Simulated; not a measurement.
# C6Al6Sc2, PBE: a self-consistent calculation at fixed positions

Program: an electronic-structure code (development build), plane waves with its own PAW datasets. The cell is a crystal's, with a point defect. It was generated, and needn't be a real material.

## Input

Lengths are in Å, energies in eV and positions fractional. Keys for the starting density, mixing and convergence are left out.

```yaml
crystal:
  lattice:
    - [3.313013, 0.015776, -0.077574]
    - [-1.642844, 3.014892, 0.039738]
    - [-0.387894, 0.005489, 17.189109]
  atoms:
    - { symbol: C, position: [0.336976, 0.664566, 0.250264] }
    - { symbol: C, position: [0.66049, 0.336884, 0.748828] }
    - { symbol: C, position: [0.325995, 0.66741, 0.588008] }
    - { symbol: C, position: [0.669963, 0.330126, 0.086783] }
    - { symbol: Al, position: [0.351597, 0.66779, 0.911747] }
    - { symbol: C, position: [0.669288, 0.331519, 0.412534] }
    - { symbol: Sc, position: [0.009343, 0.999009, 0.000866] }
    - { symbol: Sc, position: [0.99984, 0.994674, 0.501801] }
    - { symbol: Al, position: [0.327665, 0.665651, 0.129496] }
    - { symbol: C, position: [0.658829, 0.324483, 0.62944] }
    - { symbol: Al, position: [0.335987, 0.653622, 0.371832] }
    - { symbol: Al, position: [0.669843, 0.341777, 0.87025] }
    - { symbol: Al, position: [0.326763, 0.663927, 0.751469] }
    - { symbol: Al, position: [0.664713, 0.34181, 0.250156] }
kpoints:
  mp_grid: { grid: [6, 6, 1], shift: [0.5, 0.0, 0.0] }
magnetization:
  spin_polarized: false
scf:
  occupations: { method: fermi_dirac }
  lower_state_search: "off"
hamiltonian:
  pseudopotentials: { kind: paw }
  xc: pbe
basis:
  ecutwfc: 420
```

## Result

- Free energy: -8993.3698 eV per cell, -642.3836 eV per atom (its zero depends on the PAW datasets)
- Energy extrapolated to zero smearing: -8993.3092 eV per cell
- Valence electrons: 64
- k-points at the start of the run: 18
- Spin: not polarised

Electrons near each atom are the smooth valence density's integral over a sphere (radii in Å: C 1.06, Al 1.40, Sc 1.40). The spheres may overlap, only waves up to 11 Å⁻¹ are summed, and the values aren't ionic charges.

| Atom | Electrons |
|---|---|
| C 1 | 4.08 |
| C 2 | 3.93 |
| C 3 | 3.40 |
| C 4 | 3.78 |
| Al 5 | 3.32 |
| C 6 | 3.81 |
| Sc 7 | 9.99 |
| Sc 8 | 9.59 |
| Al 9 | 2.68 |
| C 10 | 3.21 |
| Al 11 | 2.71 |
| Al 12 | 3.11 |
| Al 13 | 2.84 |
| Al 14 | 2.86 |

Long-wave Fourier components of the smooth valence density, as its integral over the cell times exp(-iG·r), in electrons:

| h k l | d, Å | Re | Im |
|---|---|---|---|
| 0 0 1 | 17.175 | -1.63 | 0.33 |
| 0 0 2 | 8.588 | 13.4 | -2.59 |
| 0 0 3 | 5.725 | 1.31 | -0.51 |
| 0 0 4 | 4.294 | 12.0 | -1.57 |
| 0 0 5 | 3.435 | 2.55 | -2.19 |
| 0 1 0 | 3.023 | 3.76 | -3.02 |
| 0 1 1 | 2.977 | 3.52 | -0.31 |
| 0 1 -1 | 2.976 | -0.88 | -0.47 |
| 1 0 0 | 2.915 | 3.92 | 2.72 |
| 1 0 -1 | 2.893 | 3.37 | 0.09 |
| 1 -1 0 | 2.892 | 4.10 | -3.68 |
| 1 -1 -1 | 2.871 | -0.86 | -0.44 |
| 0 0 6 | 2.863 | -0.37 | 1.22 |
| 1 0 1 | 2.855 | -0.69 | -0.07 |

This state isn't known to be the ground state.
